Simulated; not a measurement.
# SnAuMg, a composed functional: a self-consistent calculation at fixed positions

Program: an electronic-structure code (development build), plane waves with its own PAW datasets. The cell is strained, with displaced atoms. It was generated, and needn't be a real material.

## Input

Lengths are in Å, energies in eV and positions fractional. Keys for the starting density, mixing and convergence are left out.

```yaml
crystal:
  lattice:
    - [-0.017816, 3.141482, 3.259282]
    - [3.212301, 0.013164, 3.228302]
    - [3.242634, 3.140835, -0.017169]
  atoms:
    - { symbol: Sn, position: [0.986703, 0.01893, 0.018328] }
    - { symbol: Au, position: [0.229814, 0.286212, 0.24541] }
    - { symbol: Mg, position: [0.498558, 0.506337, 0.537352] }
kpoints:
  mp_grid: { grid: [5, 5, 5], shift: [0.5, 0.5, 0.0] }
magnetization:
  spin_polarized: false
scf:
  occupations: { method: fermi_dirac, width: 0.0456 }
  lower_state_search: "off"
hamiltonian:
  pseudopotentials: { kind: paw }
  xc:
    exchange: { pbe: { weight: 1.0, kappa: 1.178, mu: 0.2751 } }
    correlation: pbe
basis:
  ecutwfc: 420
```

## Result

- Free energy: -21262.8825 eV per cell, -7087.6275 eV per atom (its zero depends on the PAW datasets)
- Energy extrapolated to zero smearing: -21262.8785 eV per cell
- Valence electrons: 43
- k-points at the start of the run: 63
- Spin: not polarised

Electrons near each atom are the smooth valence density's integral over a sphere (radii in Å: Sn 1.40, Au 1.40, Mg 1.40). The spheres may overlap, only waves up to 11 Å⁻¹ are summed, and the values aren't ionic charges.

| Atom | Electrons |
|---|---|
| Sn 1 | 12.33 |
| Au 2 | 18.05 |
| Mg 3 | 8.98 |

Long-wave Fourier components of the smooth valence density, as its integral over the cell times exp(-iG·r), in electrons:

| h k l | d, Å | Re | Im |
|---|---|---|---|
| 1 0 0 | 3.721 | 3.57 | -12.9 |
| 0 0 1 | 3.720 | 2.43 | -13.0 |
| 1 1 1 | 3.695 | 2.97 | 14.3 |
| 0 1 0 | 3.674 | -1.33 | -14.1 |
| 1 1 0 | 3.252 | 3.55 | 0.73 |
| 0 1 1 | 3.236 | 3.23 | -1.53 |
| 1 0 1 | 3.135 | 3.46 | -3.78 |
| 1 0 -1 | 2.311 | 20.8 | 3.58 |
| 1 2 1 | 2.277 | 20.0 | -6.01 |
| 2 1 1 | 2.262 | 20.5 | -1.51 |
| 1 1 2 | 2.256 | 19.7 | -4.90 |
| 0 1 -1 | 2.252 | 20.2 | -0.96 |
| 1 -1 0 | 2.247 | 19.9 | 4.42 |
| 2 1 0 | 1.963 | -0.76 | 7.08 |

This state isn't known to be the ground state.
